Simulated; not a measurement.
# Zn2Ni2, PBE: a self-consistent calculation at fixed positions

Program: an electronic-structure code (development build), plane waves with its own PAW datasets. The cell is strained, with displaced atoms. It was generated, and needn't be a real material.

## Input

Lengths are in Å, energies in eV and positions fractional. Keys for the starting density, mixing and convergence are left out.

```yaml
crystal:
  lattice:
    - [3.96829, -0.014777, 0.121339]
    - [-0.014777, 3.843954, 0.071016]
    - [0.100124, 0.0586, 3.171908]
  atoms:
    - { symbol: Zn, position: [0.011684, 0.403546, 0.474601] }
    - { symbol: Zn, position: [0.5351, 0.954257, 0.591968] }
    - { symbol: Ni, position: [0.516933, 0.493171, 0.001932] }
    - { symbol: Ni, position: [0.02859, 0.949297, 0.006322] }
kpoints:
  mp_grid: { grid: [5, 5, 6], shift: [0.5, 0.5, 0.5] }
magnetization:
  spin_polarized: false
scf:
  occupations: { method: fermi_dirac }
  lower_state_search: "off"
hamiltonian:
  pseudopotentials: { kind: paw }
  xc: pbe
basis:
  ecutwfc: 420
```

## Result

- Free energy: -18317.8441 eV per cell, -4579.4610 eV per atom (its zero depends on the PAW datasets)
- Energy extrapolated to zero smearing: -18317.8233 eV per cell
- Valence electrons: 60
- k-points at the start of the run: 75
- Spin: not polarised

Electrons near each atom are the smooth valence density's integral over a sphere (radii in Å: Zn 1.40, Ni 1.38). The spheres may overlap, only waves up to 11 Å⁻¹ are summed, and the values aren't ionic charges.

| Atom | Electrons |
|---|---|
| Zn 1 | 11.67 |
| Zn 2 | 11.78 |
| Ni 3 | 17.88 |
| Ni 4 | 17.82 |

Long-wave Fourier components of the smooth valence density, as its integral over the cell times exp(-iG·r), in electrons:

| h k l | d, Å | Re | Im |
|---|---|---|---|
| 1 0 0 | 3.962 | 0.05 | 0.29 |
| 0 1 0 | 3.842 | 0.56 | 1.36 |
| 0 0 1 | 3.166 | 12.1 | 2.67 |
| 1 -1 0 | 2.771 | 11.1 | 0.81 |
| 1 1 0 | 2.745 | 11.0 | -3.67 |
| 1 0 1 | 2.552 | -2.50 | -7.40 |
| 0 1 1 | 2.489 | -2.26 | 10.4 |
| 1 0 -1 | 2.401 | -0.33 | 3.73 |
| 0 1 -1 | 2.400 | 1.13 | 1.13 |
| 1 1 1 | 2.150 | 33.1 | 1.27 |
| 1 -1 1 | 2.103 | 28.9 | -16.4 |
| 1 -1 -1 | 2.068 | 31.1 | -10.6 |
| 1 1 -1 | 2.006 | 31.8 | 7.45 |
| 2 0 0 | 1.981 | 31.8 | -9.45 |

This state isn't known to be the ground state.
